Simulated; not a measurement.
# Ge2BaAl2, r2SCAN: a self-consistent calculation at fixed positions

Program: an electronic-structure code (development build), plane waves with its own PAW datasets. The cell matches entry 1532740 of the Crystallography Open Database, at 0.998 times its volume per atom.

## Input

Lengths are in Å, energies in eV and positions fractional. Keys for the starting density, mixing and convergence are left out.

```yaml
crystal:
  lattice:
    - [0.0, 4.181892, 0.0]
    - [4.181892, 0.0, 0.0]
    - [2.090946, 2.090946, -6.721554]
  atoms:
    - { symbol: Ge, position: [0.36237, 0.36237, 0.27526] }
    - { symbol: Ge, position: [0.63763, 0.63763, 0.72474] }
    - { symbol: Ba, position: [0.0, 0.0, 0.0] }
    - { symbol: Al, position: [0.75, 0.25, 0.5] }
    - { symbol: Al, position: [0.25, 0.75, 0.5] }
kpoints:
  mp_grid: { grid: [5, 5, 3], shift: [0.0, 0.0, 0.5] }
magnetization:
  spin_polarized: false
scf:
  occupations: { method: methfessel_paxton, width: 0.0126 }
  lower_state_search: "off"
hamiltonian:
  pseudopotentials: { kind: paw }
  xc: r2scan
basis:
  ecutwfc: 500
```

## Result

- Free energy: -15653.4983 eV per cell, -3130.6997 eV per atom (its zero depends on the PAW datasets)
- Energy extrapolated to zero smearing: -15653.4982 eV per cell
- Valence electrons: 44
- k-points at the start of the run: 24
- Spin: not polarised

Electrons near each atom are the smooth valence density's integral over a sphere (radii in Å: Ge 1.40, Ba 1.40, Al 1.40). The spheres may overlap, only waves up to 11 Å⁻¹ are summed, and the values aren't ionic charges.

| Atom | Electrons |
|---|---|
| Ge 1 | 13.18 |
| Ge 2 | 13.18 |
| Ba 3 | 7.33 |
| Al 4 | 2.19 |
| Al 5 | 2.19 |

Long-wave Fourier components of the smooth valence density, as the integral over the cell of the density times exp(-iG·r), in electrons:

| h k l | d, Å | Re | Im |
|---|---|---|---|
| 0 0 1 | 6.722 | -0.69 | 0.00 |
| 0 1 0 | 3.993 | -9.47 | 0.00 |
| 0 1 1 | 3.993 | -9.47 | 0.00 |
| 1 0 0 | 3.993 | -9.47 | 0.00 |
| 1 0 1 | 3.993 | -9.47 | 0.00 |
| 0 0 2 | 3.361 | -14.2 | 0.00 |
| 0 1 2 | 3.057 | 20.3 | 0.00 |
| 0 1 -1 | 3.057 | 20.3 | 0.00 |
| 1 0 2 | 3.057 | 20.3 | 0.00 |
| 1 0 -1 | 3.057 | 20.3 | 0.00 |
| 1 1 1 | 2.957 | 21.7 | 0.00 |
| 1 -1 0 | 2.957 | 21.7 | 0.00 |
| 1 1 0 | 2.707 | 0.41 | 0.00 |
| 1 1 2 | 2.707 | 0.41 | 0.00 |

This state isn't known to be the ground state.
